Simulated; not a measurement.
# Ta2O5, PBE: a self-consistent calculation at fixed positions

Program: an electronic-structure code (development build), plane waves with its own PAW datasets. The cell is strained, with displaced atoms. It was generated, and needn't be a real material.

## Input

Lengths are in Å, energies in eV and positions fractional. Keys for the starting density, mixing and convergence are left out.

```yaml
crystal:
  lattice:
    - [2.62635891, 2.3642326, -0.0016683]
    - [2.63070732, -2.36906785, -0.00628423]
    - [1.84783246, -0.00715393, -5.57962503]
  atoms:
    - { symbol: Ta, position: [0.21664602, 0.22127006, 0.72237583] }
    - { symbol: Ta, position: [0.76864816, 0.80164904, 0.25423724] }
    - { symbol: O, position: [0.33514369, 0.0464631, 0.07344753] }
    - { symbol: O, position: [0.97687238, 0.65848016, 0.94218394] }
    - { symbol: O, position: [0.76875229, 0.42999622, 0.66000001] }
    - { symbol: O, position: [0.58516756, 0.24997116, 0.31563416] }
    - { symbol: O, position: [0.18312806, 0.79404605, 0.49844812] }
kpoints:
  mp_grid: { grid: [5, 5, 3], shift: [0.0, 0.5, 0.5] }
magnetization:
  spin_polarized: false
scf:
  occupations: { method: fermi_dirac }
  lower_state_search: "off"
hamiltonian:
  pseudopotentials: { kind: paw }
  xc: pbe
basis:
  ecutwfc: 420
```

## Result

- Free energy: -22702.9053 eV per cell, -3243.2722 eV per atom (its zero depends on the PAW datasets)
- Energy extrapolated to zero smearing: -22702.9043 eV per cell
- Valence electrons: 56
- k-points at the start of the run: 38
- Spin: not polarised

Electrons near each atom are the smooth valence density's integral over a sphere (radii in Å: Ta 1.40, O 0.95). The spheres may overlap, only waves up to 11 Å⁻¹ are summed, and the values aren't ionic charges.

| Atom | Electrons |
|---|---|
| Ta 1 | 11.73 |
| Ta 2 | 12.05 |
| O 3 | 5.76 |
| O 4 | 5.76 |
| O 5 | 5.94 |
| O 6 | 5.97 |
| O 7 | 5.79 |

Long-wave Fourier components of the smooth valence density, as its integral over the cell times exp(-iG·r), in electrons:

| h k l | d, Å | Re | Im |
|---|---|---|---|
| 0 0 1 | 5.577 | -2.51 | -1.13 |
| 0 1 0 | 3.435 | 2.61 | 0.19 |
| 1 0 0 | 3.432 | 3.07 | -0.50 |
| 0 1 1 | 3.261 | 11.1 | -5.59 |
| 1 0 1 | 3.253 | 11.1 | 6.35 |
| 0 0 2 | 2.788 | -6.03 | -2.91 |
| 1 0 -1 | 2.676 | -6.41 | -7.78 |
| 0 1 -1 | 2.675 | -4.64 | 8.32 |
| 1 1 1 | 2.604 | -1.36 | 0.28 |
| 1 1 0 | 2.494 | -7.54 | 0.75 |
| 0 1 2 | 2.442 | -2.95 | 7.49 |
| 1 0 2 | 2.437 | 0.78 | -7.66 |
| 1 -1 0 | 2.367 | 0.14 | -14.7 |
| 1 1 2 | 2.244 | -3.45 | 2.15 |

This state isn't known to be the ground state.
